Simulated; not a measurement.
# Bi2F6NaMo, a composed functional: a self-consistent calculation at fixed positions

Program: an electronic-structure code (development build), plane waves with its own PAW datasets. The cell is a known structure type with other elements put in, then strained and with its atoms displaced. It was generated, and needn't be a real material.

## Input

Lengths are in Å, energies in eV and positions fractional. Keys for the starting density, mixing and convergence are left out.

```yaml
crystal:
  lattice:
    - [0.029309, 4.407249, 4.407221]
    - [4.403361, 0.023716, 4.412813]
    - [4.37071, 4.38019, 0.056368]
  atoms:
    - { symbol: Bi, position: [0.285503, 0.255759, 0.257824] }
    - { symbol: Bi, position: [0.730911, 0.745565, 0.71895] }
    - { symbol: F, position: [0.750589, 0.247371, 0.221349] }
    - { symbol: F, position: [0.245812, 0.767085, 0.258099] }
    - { symbol: F, position: [0.215962, 0.778808, 0.768291] }
    - { symbol: F, position: [0.745645, 0.265389, 0.766051] }
    - { symbol: F, position: [0.242633, 0.228145, 0.756439] }
    - { symbol: F, position: [0.789919, 0.768099, 0.219785] }
    - { symbol: Na, position: [0.50857, 0.512888, 0.505667] }
    - { symbol: Mo, position: [0.032951, 0.985609, 0.952018] }
kpoints:
  mp_grid: { grid: [2, 2, 2], shift: [0, 0, 0] }
magnetization:
  spin_polarized: false
scf:
  occupations: { method: fermi_dirac }
hamiltonian:
  pseudopotentials: { kind: paw }
  xc:
    exchange: hjs_pbesol
    correlation: pbesol
    exx: { coeff: 0.265, omega: 0.191 }
basis:
  ecutwfc: 420
```

## Result

The hybrid ran on the mesh above. Its free energy and density were then corrected to a 4×4×4 mesh, by adding the change that a PBEsol run showed between the two meshes.

- Free energy: -35784.6248 eV per cell, -3578.4625 eV per atom (its zero depends on the PAW datasets)
- Valence electrons: 95
- k-points at the start of the run: 8
- Spin: not polarised

Electrons near each atom are the smooth valence density's integral over a sphere (radii in Å: Bi 1.40, F 0.96, Na 1.40, Mo 1.40). The spheres may overlap, only waves up to 11 Å⁻¹ are summed, and the values aren't ionic charges.

| Atom | Electrons |
|---|---|
| Bi 1 | 12.52 |
| Bi 2 | 12.52 |
| F 3 | 6.67 |
| F 4 | 6.67 |
| F 5 | 6.87 |
| F 6 | 6.70 |
| F 7 | 6.73 |
| F 8 | 6.73 |
| Na 9 | 8.41 |
| Mo 10 | 13.12 |

Long-wave Fourier components of the smooth valence density, as its integral over the cell times exp(-iG·r), in electrons:

| h k l | d, Å | Re | Im |
|---|---|---|---|
| 1 1 1 | 5.098 | 14.3 | 3.37 |
| 0 1 0 | 5.061 | 5.18 | 1.51 |
| 1 0 0 | 5.053 | 2.07 | -1.61 |
| 0 0 1 | 5.011 | 3.34 | 3.29 |
| 1 0 1 | 4.382 | 9.54 | 1.84 |
| 1 1 0 | 4.381 | 9.61 | -0.62 |
| 0 1 1 | 4.372 | 8.66 | 1.03 |
| 1 2 1 | 3.117 | 18.7 | -1.76 |
| 2 1 1 | 3.116 | 17.8 | 2.16 |
| 1 -1 0 | 3.096 | 19.4 | -7.59 |
| 1 1 2 | 3.094 | 17.5 | 5.83 |
| 0 1 -1 | 3.080 | 19.1 | -3.46 |
| 1 0 -1 | 3.073 | 19.2 | -3.65 |
| 2 2 1 | 2.660 | -9.23 | 2.97 |

This state isn't known to be the ground state.
